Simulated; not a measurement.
# Ti2Sb2, PBE: a self-consistent calculation at fixed positions

Program: an electronic-structure code (development build), plane waves with its own PAW datasets. The cell is strained, with displaced atoms. It was generated, and needn't be a real material.

## Input

Lengths are in Å, energies in eV and positions fractional. Keys for the starting density, mixing and convergence are left out.

```yaml
crystal:
  lattice:
    - [1.947918, 3.3975, -0.095636]
    - [-2.067119, 3.466321, 0.025922]
    - [-0.186148, -0.061636, 6.143372]
  atoms:
    - { symbol: Ti, position: [0.975232, 0.00099, 0.966203] }
    - { symbol: Ti, position: [0.987269, 0.005591, 0.474242] }
    - { symbol: Sb, position: [0.347678, 0.354571, 0.22358] }
    - { symbol: Sb, position: [0.690607, 0.663871, 0.747718] }
kpoints:
  mp_grid: { grid: [5, 5, 3], shift: [0.5, 0.0, 0.0] }
magnetization:
  spin_polarized: false
scf:
  occupations: { method: fermi_dirac }
  lower_state_search: "off"
hamiltonian:
  pseudopotentials: { kind: paw }
  xc: pbe
basis:
  ecutwfc: 420
```

## Result

- Free energy: -17969.6607 eV per cell, -4492.4152 eV per atom (its zero depends on the PAW datasets)
- Energy extrapolated to zero smearing: -17969.6115 eV per cell
- Valence electrons: 54
- k-points at the start of the run: 38
- Spin: not polarised

Electrons near each atom are the smooth valence density's integral over a sphere (radii in Å: Ti 1.40, Sb 1.40). The spheres may overlap, only waves up to 11 Å⁻¹ are summed, and the values aren't ionic charges.

| Atom | Electrons |
|---|---|
| Ti 1 | 11.06 |
| Ti 2 | 10.88 |
| Sb 3 | 13.37 |
| Sb 4 | 13.42 |

Long-wave Fourier components of the smooth valence density, as its integral over the cell times exp(-iG·r), in electrons:

| h k l | d, Å | Re | Im |
|---|---|---|---|
| 0 0 1 | 6.134 | 1.87 | 0.70 |
| 0 1 0 | 3.515 | 5.09 | 0.33 |
| 1 1 0 | 3.430 | 7.09 | 3.21 |
| 1 0 0 | 3.408 | 6.69 | 3.05 |
| 0 1 1 | 3.107 | -15.9 | 0.10 |
| 0 0 2 | 3.067 | -4.08 | 2.16 |
| 1 0 -1 | 3.062 | 14.9 | -3.01 |
| 1 1 -1 | 3.022 | -15.8 | 4.77 |
| 0 1 -1 | 2.995 | 13.7 | -2.19 |
| 1 1 1 | 2.966 | 14.6 | -0.24 |
| 1 0 1 | 2.903 | -16.0 | 1.36 |
| 0 1 2 | 2.361 | 16.9 | 4.76 |
| 1 0 -2 | 2.354 | 19.3 | -5.45 |
| 1 1 -2 | 2.311 | 15.0 | -4.62 |

This state isn't known to be the ground state.
